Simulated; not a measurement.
# Ir4Sb4, PBEsol: a self-consistent calculation at fixed positions

Program: an electronic-structure code (development build), plane waves with its own PAW datasets. The cell is a known structure type with other elements put in, at an estimated volume. It was generated, and needn't be a real material.

## Input

Lengths are in Å, energies in eV and positions fractional. Keys for the starting density, mixing and convergence are left out.

```yaml
crystal:
  lattice:
    - [5.996441, 0.0, 0.0]
    - [0.0, 3.878036, 0.0]
    - [0.0, 0.0, 6.350295]
  atoms:
    - { symbol: Ir, position: [0.0053, 0.25, 0.1942] }
    - { symbol: Ir, position: [0.4947, 0.75, 0.6942] }
    - { symbol: Ir, position: [0.5053, 0.25, 0.3058] }
    - { symbol: Ir, position: [0.9947, 0.75, 0.8058] }
    - { symbol: Sb, position: [0.1949, 0.25, 0.5915] }
    - { symbol: Sb, position: [0.3051, 0.75, 0.0915] }
    - { symbol: Sb, position: [0.6949, 0.25, 0.9085] }
    - { symbol: Sb, position: [0.8051, 0.75, 0.4085] }
kpoints:
  mp_grid: { grid: [3, 5, 3], shift: [0.0, 0.5, 0.0] }
magnetization:
  spin_polarized: false
scf:
  occupations: { method: fermi_dirac }
  lower_state_search: "off"
hamiltonian:
  pseudopotentials: { kind: paw }
  xc: pbesol
basis:
  ecutwfc: 420
```

## Result

- Free energy: -72829.4856 eV per cell, -9103.6857 eV per atom (its zero depends on the PAW datasets)
- Energy extrapolated to zero smearing: -72829.4339 eV per cell
- Valence electrons: 128
- k-points at the start of the run: 12
- Spin: not polarised

Electrons near each atom are the smooth valence density's integral over a sphere (radii in Å: Ir 1.40, Sb 1.40). The spheres may overlap, only waves up to 11 Å⁻¹ are summed, and the values aren't ionic charges.

| Atom | Electrons |
|---|---|
| Ir 1 | 16.14 |
| Ir 2 | 16.14 |
| Ir 3 | 16.14 |
| Ir 4 | 16.14 |
| Sb 5 | 13.37 |
| Sb 6 | 13.37 |
| Sb 7 | 13.37 |
| Sb 8 | 13.37 |

Long-wave Fourier components of the smooth valence density, as the integral over the cell of the density times exp(-iG·r), in electrons:

| h k l | d, Å | Re | Im |
|---|---|---|---|
| 1 0 1 | 4.360 | 5.08 | 0.00 |
| 1 0 -1 | 4.360 | 5.08 | 0.00 |
| 0 1 1 | 3.310 | -20.2 | 0.00 |
| 0 1 -1 | 3.310 | 20.2 | 0.00 |
| 0 0 2 | 3.175 | -17.1 | 0.00 |
| 2 0 0 | 2.998 | 12.8 | 0.00 |
| 1 1 1 | 2.898 | 26.7 | 0.00 |
| 1 1 -1 | 2.898 | 26.7 | 0.00 |
| 1 -1 1 | 2.898 | -26.7 | 0.00 |
| 1 -1 -1 | 2.898 | -26.7 | 0.00 |
| 1 0 2 | 2.806 | -29.5 | 0.00 |
| 1 0 -2 | 2.806 | 29.5 | 0.00 |
| 2 0 1 | 2.711 | 9.09 | 0.00 |
| 2 0 -1 | 2.711 | -9.09 | 0.00 |

This state isn't known to be the ground state.
